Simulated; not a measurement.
# CdIn, a composed functional: a self-consistent calculation at fixed positions

Program: an electronic-structure code (development build), plane waves with its own PAW datasets. The cell is a known structure type with other elements put in, then strained and with its atoms displaced. It was generated, and needn't be a real material.

## Input

Lengths are in Å, energies in eV and positions fractional. Keys for the starting density, mixing and convergence are left out.

```yaml
crystal:
  lattice:
    - [0.060452, 2.861479, 2.803411]
    - [2.795318, 0.001826, 2.862037]
    - [2.728019, 2.852807, 0.069124]
  atoms:
    - { symbol: Cd, position: [0.958117, 0.094601, 0.018844] }
    - { symbol: In, position: [0.469756, 0.483757, 0.483919] }
kpoints:
  mp_grid: { grid: [6, 6, 6], shift: [0.5, 0.0, 0.5] }
magnetization:
  spin_polarized: false
scf:
  occupations: { method: methfessel_paxton, width: 0.2816 }
  lower_state_search: "off"
hamiltonian:
  pseudopotentials: { kind: paw }
  xc: { exchange: r2scan, correlation: pbesol }
basis:
  ecutwfc: 500
```

## Result

- Free energy: -13896.1057 eV per cell, -6948.0528 eV per atom (its zero depends on the PAW datasets)
- Energy extrapolated to zero smearing: -13896.1056 eV per cell
- Valence electrons: 33
- k-points at the start of the run: 108
- Spin: not polarised

Electrons near each atom are the smooth valence density's integral over a sphere (radii in Å: Cd 1.40, In 1.40). The spheres may overlap, only waves up to 11 Å⁻¹ are summed, and the values aren't ionic charges.

| Atom | Electrons |
|---|---|
| Cd 1 | 19.09 |
| In 2 | 11.74 |

Long-wave Fourier components of the smooth valence density, as its integral over the cell times exp(-iG·r), in electrons:

| h k l | d, Å | Re | Im |
|---|---|---|---|
| 1 1 1 | 3.278 | 5.30 | -9.33 |
| 0 1 0 | 3.275 | 3.69 | -8.82 |
| 1 0 0 | 3.181 | 5.70 | 2.14 |
| 0 0 1 | 3.168 | 5.97 | -2.45 |
| 1 0 1 | 2.856 | 19.8 | 3.94 |
| 1 1 0 | 2.796 | 18.8 | -2.13 |
| 0 1 1 | 2.729 | 16.2 | -6.82 |
| 2 1 1 | 2.002 | 13.0 | 0.90 |
| 1 2 1 | 2.000 | 8.76 | -5.71 |
| 0 1 -1 | 1.994 | 12.9 | -4.20 |
| 1 -1 0 | 1.976 | 10.6 | 7.28 |
| 1 1 2 | 1.971 | 11.7 | -2.67 |
| 1 0 -1 | 1.909 | 12.5 | 3.63 |
| 2 1 2 | 1.720 | 4.24 | -4.65 |

This state isn't known to be the ground state.
